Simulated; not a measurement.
# La2Zn6Ge3, PBE: a self-consistent calculation at fixed positions

Program: an electronic-structure code (development build), plane waves with its own PAW datasets. The cell is a known structure type with other elements put in, then strained and with its atoms displaced. It was generated, and needn't be a real material.

## Input

Lengths are in Å, energies in eV and positions fractional. Keys for the starting density, mixing and convergence are left out.

```yaml
crystal:
  lattice:
    - [3.858916, 6.497262, 0.078904]
    - [-3.862274, 6.4992, 0.066425]
    - [0.006691, 0.044985, 4.297358]
  atoms:
    - { symbol: La, position: [0.36732, 0.301936, 0.013718] }
    - { symbol: La, position: [0.698454, 0.694571, 0.053922] }
    - { symbol: Zn, position: [0.752852, 0.297676, 0.468921] }
    - { symbol: Zn, position: [0.221244, 0.0148, 0.605777] }
    - { symbol: Zn, position: [0.984409, 0.761518, 0.484874] }
    - { symbol: Ge, position: [0.359177, 0.656564, 0.493091] }
    - { symbol: Ge, position: [0.632305, 0.966747, 0.500415] }
    - { symbol: Ge, position: [0.986392, 0.392488, 0.598274] }
    - { symbol: Zn, position: [0.190585, 0.749847, 0.989391] }
    - { symbol: Zn, position: [0.770032, 0.006069, 0.043966] }
    - { symbol: Zn, position: [0.010249, 0.17917, 0.97048] }
kpoints:
  mp_grid: { grid: [3, 3, 4], shift: [0.5, 0.5, 0.5] }
magnetization:
  spin_polarized: false
scf:
  occupations: { method: methfessel_paxton, width: 0.0182 }
  lower_state_search: "off"
hamiltonian:
  pseudopotentials: { kind: paw }
  xc: pbe
basis:
  ecutwfc: 420
```

## Result

- Free energy: -45299.9662 eV per cell, -4118.1787 eV per atom (its zero depends on the PAW datasets)
- Energy extrapolated to zero smearing: -45299.9661 eV per cell
- Valence electrons: 136
- k-points at the start of the run: 18
- Spin: not polarised

Electrons near each atom are the smooth valence density's integral over a sphere (radii in Å: La 1.40, Zn 1.40, Ge 1.40). The spheres may overlap, only waves up to 11 Å⁻¹ are summed, and the values aren't ionic charges.

| Atom | Electrons |
|---|---|
| La 1 | 8.24 |
| La 2 | 8.38 |
| Zn 3 | 11.27 |
| Zn 4 | 11.52 |
| Zn 5 | 11.45 |
| Ge 6 | 13.12 |
| Ge 7 | 13.31 |
| Ge 8 | 13.29 |
| Zn 9 | 11.47 |
| Zn 10 | 11.67 |
| Zn 11 | 11.66 |

Long-wave Fourier components of the smooth valence density, as its integral over the cell times exp(-iG·r), in electrons:

| h k l | d, Å | Re | Im |
|---|---|---|---|
| 0 1 0 | 6.639 | 13.9 | 5.34 |
| 1 0 0 | 6.636 | 16.9 | 3.71 |
| 1 1 0 | 6.497 | 9.31 | 0.81 |
| 0 0 1 | 4.297 | -18.0 | 6.49 |
| 1 -1 0 | 3.861 | -15.3 | 16.9 |
| 1 2 0 | 3.779 | -26.3 | 17.3 |
| 2 1 0 | 3.777 | -10.4 | -28.6 |
| 1 0 1 | 3.630 | 14.4 | 6.41 |
| 0 1 1 | 3.621 | 12.6 | -4.58 |
| 1 1 1 | 3.620 | 15.8 | 3.19 |
| 0 1 -1 | 3.594 | 0.53 | -5.62 |
| 1 0 -1 | 3.584 | -7.87 | -11.7 |
| 1 1 -1 | 3.549 | -10.8 | 10.6 |
| 0 2 0 | 3.320 | -12.7 | 1.62 |

This state isn't known to be the ground state.
